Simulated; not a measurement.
# Au2Ce2Cs2Se6, PBE: a self-consistent calculation at fixed positions

Program: an electronic-structure code (development build), plane waves with its own PAW datasets. The cell is a known structure type with other elements put in, then strained and with its atoms displaced. It was generated, and needn't be a real material.

## Input

Lengths are in Å, energies in eV and positions fractional. Keys for the starting density, mixing and convergence are left out.

```yaml
crystal:
  lattice:
    - [4.430178, -5.0e-06, -0.000307]
    - [2.215098, -7.98806, 0.000323]
    - [0.000795, 0.000685, -11.469632]
  atoms:
    - { symbol: Au, position: [0.468478, 0.102738, 0.754276] }
    - { symbol: Au, position: [0.549581, 0.919398, 0.261434] }
    - { symbol: Ce, position: [0.979835, 0.004387, 0.004451] }
    - { symbol: Ce, position: [0.034347, 0.021679, 0.495901] }
    - { symbol: Cs, position: [0.761746, 0.493578, 0.717833] }
    - { symbol: Cs, position: [0.259146, 0.470003, 0.242911] }
    - { symbol: Se, position: [0.433766, 0.249851, 0.94082] }
    - { symbol: Se, position: [0.626142, 0.724841, 0.446323] }
    - { symbol: Se, position: [0.595594, 0.77336, 0.071477] }
    - { symbol: Se, position: [0.355784, 0.256828, 0.550157] }
    - { symbol: Se, position: [0.048794, 0.893079, 0.747591] }
    - { symbol: Se, position: [0.918294, 0.137758, 0.238876] }
kpoints:
  mp_grid: { grid: [4, 3, 2], shift: [0.0, 0.5, 0.5] }
magnetization:
  spin_polarized: false
scf:
  occupations: { method: fermi_dirac }
  lower_state_search: "off"
hamiltonian:
  pseudopotentials: { kind: paw }
  xc: pbe
basis:
  ecutwfc: 420
```

## Result

- Free energy: -83619.6003 eV per cell, -6968.3000 eV per atom (its zero depends on the PAW datasets)
- Energy extrapolated to zero smearing: -83619.4868 eV per cell
- Valence electrons: 176
- k-points at the start of the run: 12
- Spin: not polarised

Electrons near each atom are the smooth valence density's integral over a sphere (radii in Å: Au 1.40, Ce 1.40, Cs 1.40, Se 1.40). The spheres may overlap, only waves up to 11 Å⁻¹ are summed, and the values aren't ionic charges.

| Atom | Electrons |
|---|---|
| Au 1 | 17.83 |
| Au 2 | 17.80 |
| Ce 3 | 9.24 |
| Ce 4 | 9.19 |
| Cs 5 | 6.70 |
| Cs 6 | 6.69 |
| Se 7 | 15.08 |
| Se 8 | 14.90 |
| Se 9 | 15.06 |
| Se 10 | 15.06 |
| Se 11 | 14.95 |
| Se 12 | 14.99 |

Long-wave Fourier components of the smooth valence density, as its integral over the cell times exp(-iG·r), in electrons:

| h k l | d, Å | Re | Im |
|---|---|---|---|
| 0 0 1 | 11.470 | -2.22 | -2.12 |
| 0 1 0 | 7.988 | 55.7 | -7.81 |
| 0 1 -1 | 6.555 | -12.4 | -1.05 |
| 0 1 1 | 6.555 | 23.8 | -1.24 |
| 0 0 2 | 5.735 | -13.6 | -3.28 |
| 0 1 -2 | 4.659 | -21.5 | 0.46 |
| 0 1 2 | 4.658 | -18.7 | 2.62 |
| 1 1 0 | 4.269 | -22.4 | 2.24 |
| 1 0 0 | 4.269 | -30.7 | 4.57 |
| 1 0 1 | 4.001 | 15.9 | 5.73 |
| 1 1 1 | 4.001 | -17.5 | 10.9 |
| 1 1 -1 | 4.001 | 28.4 | 5.81 |
| 1 0 -1 | 4.001 | -22.3 | 2.26 |
| 0 2 0 | 3.994 | -15.5 | -1.07 |

This state isn't known to be the ground state.
